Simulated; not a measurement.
# As2Na6, r2SCAN: a self-consistent calculation at fixed positions

Program: an electronic-structure code (development build), plane waves with its own PAW datasets. The cell is a slab in vacuum. It was generated, and needn't be a real material.

## Input

Lengths are in Å, energies in eV and positions fractional. Keys for the starting density, mixing and convergence are left out.

```yaml
crystal:
  lattice:
    - [4.961479, 0.0, 0.0]
    - [-2.497292, -4.224439, 0.0]
    - [0.0, 0.0, 18.443097]
  atoms:
    - { symbol: As, position: [0.634691, 0.340776, 0.126967] }
    - { symbol: As, position: [0.363336, 0.689691, 0.330349] }
    - { symbol: Na, position: [0.984659, 0.008809, 0.1399] }
    - { symbol: Na, position: [0.023799, 0.962965, 0.351345] }
    - { symbol: Na, position: [0.687159, 0.284033, 0.270742] }
    - { symbol: Na, position: [0.337459, 0.65793, 0.03911] }
    - { symbol: Na, position: [0.646505, 0.322211, 0.430048] }
    - { symbol: Na, position: [0.349574, 0.651462, 0.20166] }
kpoints:
  mp_grid: { grid: [4, 4, 1], shift: [0.5, 0.0, 0.0] }
magnetization:
  spin_polarized: false
scf:
  occupations: { method: fermi_dirac, width: 0.0549 }
  lower_state_search: "off"
hamiltonian:
  pseudopotentials: { kind: paw }
  xc: r2scan
basis:
  ecutwfc: 500
```

## Result

- Free energy: -18663.1550 eV per cell, -2332.8944 eV per atom (its zero depends on the PAW datasets)
- Energy extrapolated to zero smearing: -18663.1548 eV per cell
- Valence electrons: 84
- k-points at the start of the run: 8
- Spin: not polarised

Electrons near each atom are the smooth valence density's integral over a sphere (radii in Å: As 1.40, Na 1.40). The spheres may overlap, only waves up to 11 Å⁻¹ are summed, and the values aren't ionic charges.

| Atom | Electrons |
|---|---|
| As 1 | 14.06 |
| As 2 | 14.11 |
| Na 3 | 8.37 |
| Na 4 | 8.39 |
| Na 5 | 8.43 |
| Na 6 | 8.18 |
| Na 7 | 8.18 |
| Na 8 | 8.51 |

Long-wave Fourier components of the smooth valence density, as the integral over the cell of the density times exp(-iG·r), in electrons:

| h k l | d, Å | Re | Im |
|---|---|---|---|
| 0 0 1 | 18.443 | 5.70 | -61.0 |
| 0 0 2 | 9.222 | -14.5 | -2.61 |
| 0 0 3 | 6.148 | 4.94 | -16.3 |
| 0 0 4 | 4.611 | -19.8 | -7.89 |
| 1 -1 0 | 4.286 | -9.89 | 0.28 |
| 1 0 0 | 4.271 | -17.2 | -0.08 |
| 0 1 0 | 4.224 | -9.75 | 0.73 |
| 1 -1 1 | 4.174 | 2.05 | 10.5 |
| 1 -1 -1 | 4.174 | 0.02 | -2.86 |
| 1 0 1 | 4.161 | -1.93 | 9.05 |
| 1 0 -1 | 4.161 | -2.18 | -13.1 |
| 0 1 1 | 4.118 | -3.14 | 5.90 |
| 0 1 -1 | 4.118 | -4.93 | -4.51 |
| 1 -1 2 | 3.886 | -0.94 | -7.93 |

This state isn't known to be the ground state.
